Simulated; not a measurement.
# KScS2, PBEsol: a self-consistent calculation at fixed positions

Program: an electronic-structure code (development build), plane waves with its own PAW datasets. The cell is strained, with displaced atoms. It was generated, and needn't be a real material.

## Input

Lengths are in Å, energies in eV and positions fractional. Keys for the starting density, mixing and convergence are left out.

```yaml
crystal:
  lattice:
    - [3.696267, 0.017826, 0.099894]
    - [-1.832696, 3.375135, -0.149732]
    - [0.179494, -2.474935, 7.122832]
  atoms:
    - { symbol: K, position: [0.99423, 0.026254, 0.008192] }
    - { symbol: Sc, position: [0.502346, 0.991504, 0.489908] }
    - { symbol: S, position: [0.22281, 0.438388, 0.698271] }
    - { symbol: S, position: [0.749857, 0.527196, 0.304943] }
kpoints:
  mp_grid: { grid: [6, 6, 3], shift: [0.0, 0.5, 0.5] }
magnetization:
  spin_polarized: false
scf:
  occupations: { method: fermi_dirac, width: 0.0264 }
  lower_state_search: "off"
hamiltonian:
  pseudopotentials: { kind: paw }
  xc: pbesol
basis:
  ecutwfc: 420
```

## Result

- Free energy: -5404.1331 eV per cell, -1351.0333 eV per atom (its zero depends on the PAW datasets)
- Energy extrapolated to zero smearing: -5404.1331 eV per cell
- Valence electrons: 32
- k-points at the start of the run: 54
- Spin: not polarised

Electrons near each atom are the smooth valence density's integral over a sphere (radii in Å: K 1.40, Sc 1.40, S 1.32). The spheres may overlap, only waves up to 11 Å⁻¹ are summed, and the values aren't ionic charges.

| Atom | Electrons |
|---|---|
| K 1 | 7.91 |
| Sc 2 | 9.62 |
| S 3 | 5.37 |
| S 4 | 5.45 |

Long-wave Fourier components of the smooth valence density, as its integral over the cell times exp(-iG·r), in electrons:

| h k l | d, Å | Re | Im |
|---|---|---|---|
| 0 0 1 | 7.039 | -5.27 | -0.94 |
| 0 0 2 | 3.519 | 7.35 | 0.41 |
| 0 1 -1 | 3.369 | -0.96 | -0.53 |
| 1 0 0 | 3.227 | -0.72 | 0.36 |
| 0 1 0 | 3.163 | 6.17 | -1.14 |
| 1 -1 1 | 3.151 | 5.97 | 0.94 |
| 1 -1 0 | 3.151 | -0.14 | 1.46 |
| 1 0 -1 | 3.096 | 6.15 | -0.58 |
| 0 1 -2 | 2.928 | 15.8 | -0.14 |
| 1 0 1 | 2.795 | 14.9 | 0.54 |
| 1 -1 2 | 2.663 | 0.74 | 0.04 |
| 1 -1 -1 | 2.662 | 13.5 | 0.35 |
| 0 1 1 | 2.563 | 1.01 | -1.31 |
| 1 0 -2 | 2.556 | 0.96 | 1.58 |

This state isn't known to be the ground state.
